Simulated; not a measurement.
# Cl2O4H4Nd2, PBE: a self-consistent calculation at fixed positions

Program: an electronic-structure code (development build), plane waves with its own PAW datasets. The cell is strained, with displaced atoms. It was generated, and needn't be a real material.

## Input

Lengths are in Å, energies in eV and positions fractional. Keys for the starting density, mixing and convergence are left out.

```yaml
crystal:
  lattice:
    - [5.950315, -0.132494, 0.057533]
    - [-0.082657, 3.77313, -0.031307]
    - [-2.513309, 0.00661, 6.126456]
  atoms:
    - { symbol: Cl, position: [0.261115, 0.730719, 0.453357] }
    - { symbol: Cl, position: [0.75166, 0.223401, 0.556862] }
    - { symbol: O, position: [0.565138, 0.734804, 0.174462] }
    - { symbol: O, position: [0.415972, 0.248302, 0.827717] }
    - { symbol: H, position: [0.687147, 0.75179, 0.287176] }
    - { symbol: H, position: [0.304166, 0.271475, 0.717002] }
    - { symbol: Nd, position: [0.301588, 0.243172, 0.136646] }
    - { symbol: Nd, position: [0.685158, 0.743307, 0.863217] }
    - { symbol: O, position: [0.109768, 0.758107, 0.9221] }
    - { symbol: O, position: [0.889706, 0.262946, 0.077354] }
    - { symbol: H, position: [0.150046, 0.763605, 0.788484] }
    - { symbol: H, position: [0.877017, 0.288073, 0.215848] }
kpoints:
  mp_grid: { grid: [3, 5, 3], shift: [0.5, 0.5, 0.5] }
magnetization:
  spin_polarized: false
scf:
  occupations: { method: fermi_dirac }
  lower_state_search: "off"
hamiltonian:
  pseudopotentials: { kind: paw }
  xc: pbe
basis:
  ecutwfc: 420
```

## Result

- Free energy: -19162.5537 eV per cell, -1596.8795 eV per atom (its zero depends on the PAW datasets)
- Energy extrapolated to zero smearing: -19161.9473 eV per cell
- Valence electrons: 70
- k-points at the start of the run: 23
- Spin: not polarised

Electrons near each atom are the smooth valence density's integral over a sphere (radii in Å: Cl 1.28, O 0.95, H 0.66, Nd 1.40). The spheres may overlap, only waves up to 11 Å⁻¹ are summed, and the values aren't ionic charges.

| Atom | Electrons |
|---|---|
| Cl 1 | 6.29 |
| Cl 2 | 6.28 |
| O 3 | 6.04 |
| O 4 | 6.07 |
| H 5 | 1.52 |
| H 6 | 1.65 |
| Nd 7 | 11.60 |
| Nd 8 | 11.55 |
| O 9 | 5.87 |
| O 10 | 5.92 |
| H 11 | 0.98 |
| H 12 | 1.09 |

Long-wave Fourier components of the smooth valence density, as the integral over the cell of the density times exp(-iG·r), in electrons:

| h k l | d, Å | Re | Im |
|---|---|---|---|
| 0 0 1 | 6.150 | 18.6 | 0.37 |
| 1 0 0 | 5.522 | -8.95 | -0.98 |
| 1 0 -1 | 5.171 | 6.83 | -0.24 |
| 0 1 0 | 3.770 | -0.54 | 0.02 |
| 1 0 1 | 3.512 | -5.50 | -0.49 |
| 1 0 -2 | 3.247 | 9.28 | 0.67 |
| 0 1 -1 | 3.237 | 3.85 | -0.93 |
| 0 1 1 | 3.192 | -4.69 | 0.56 |
| 1 -1 0 | 3.184 | 4.33 | 1.05 |
| 1 -1 -1 | 3.092 | 3.87 | -1.85 |
| 0 0 2 | 3.075 | 1.85 | -0.25 |
| 1 1 0 | 3.048 | -3.60 | -1.23 |
| 1 1 -1 | 3.003 | -2.66 | -1.97 |
| 2 0 -1 | 2.963 | -0.29 | -0.06 |

This state isn't known to be the ground state. Spin polarisation was switched off, and a magnetic state may lie much lower.
